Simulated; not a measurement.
# H2S2ZnC2, revPBE: a self-consistent calculation at fixed positions

Program: an electronic-structure code (development build), plane waves with its own PAW datasets. The cell is a known structure type with other elements put in, then strained and with its atoms displaced. It was generated, and needn't be a real material.

## Input

Lengths are in Å, energies in eV and positions fractional. Keys for the starting density, mixing and convergence are left out.

```yaml
crystal:
  lattice:
    - [2.950503, 0.012848, 0.045109]
    - [-1.464119, 2.635465, 0.025667]
    - [0.474343, 0.585516, 33.551523]
  atoms:
    - { symbol: H, position: [0.630709, 0.298694, 0.383512] }
    - { symbol: S, position: [0.661512, 0.325016, 0.418862] }
    - { symbol: Zn, position: [0.995014, 0.997546, 0.461383] }
    - { symbol: S, position: [0.338686, 0.682724, 0.503839] }
    - { symbol: H, position: [0.336907, 0.660076, 0.530923] }
    - { symbol: C, position: [0.984931, 0.000247, 0.609622] }
    - { symbol: C, position: [0.680906, 0.317498, 0.614341] }
kpoints:
  mp_grid: { grid: [7, 7, 1], shift: [0.5, 0.0, 0.0] }
magnetization:
  spin_polarized: false
scf:
  occupations: { method: fermi_dirac }
  lower_state_search: "off"
hamiltonian:
  pseudopotentials: { kind: paw }
  xc: revpbe
basis:
  ecutwfc: 420
```

## Result

- Free energy: -5654.4892 eV per cell, -807.7842 eV per atom (its zero depends on the PAW datasets)
- Energy extrapolated to zero smearing: -5654.4754 eV per cell
- Valence electrons: 34
- k-points at the start of the run: 25
- Spin: not polarised

Electrons near each atom are the smooth valence density's integral over a sphere (radii in Å: H 0.66, S 1.32, Zn 1.40, C 1.06). The spheres may overlap, only waves up to 11 Å⁻¹ are summed, and the values aren't ionic charges.

| Atom | Electrons |
|---|---|
| H 1 | 0.92 |
| S 2 | 6.07 |
| Zn 3 | 12.34 |
| S 4 | 6.32 |
| H 5 | 1.34 |
| C 6 | 3.59 |
| C 7 | 3.58 |

Long-wave Fourier components of the smooth valence density, as its integral over the cell times exp(-iG·r), in electrons:

| h k l | d, Å | Re | Im |
|---|---|---|---|
| 0 0 1 | 33.524 | -30.5 | -0.93 |
| 0 0 2 | 16.762 | 21.6 | 3.06 |
| 0 0 3 | 11.175 | -10.9 | -6.70 |
| 0 0 4 | 8.381 | 2.12 | 10.9 |
| 0 0 5 | 6.705 | 2.15 | -14.0 |
| 0 0 6 | 5.587 | -1.93 | 14.5 |
| 0 0 7 | 4.789 | -0.80 | -12.0 |
| 0 0 8 | 4.191 | 3.31 | 7.43 |
| 0 0 9 | 3.725 | -3.65 | -2.44 |
| 0 0 10 | 3.352 | 1.40 | -1.28 |
| 0 0 11 | 3.048 | 2.39 | 2.88 |
| 0 0 12 | 2.794 | -5.98 | -2.58 |
| 0 1 0 | 2.641 | 6.69 | -1.57 |
| 0 1 1 | 2.640 | -6.59 | 0.10 |

This state isn't known to be the ground state.
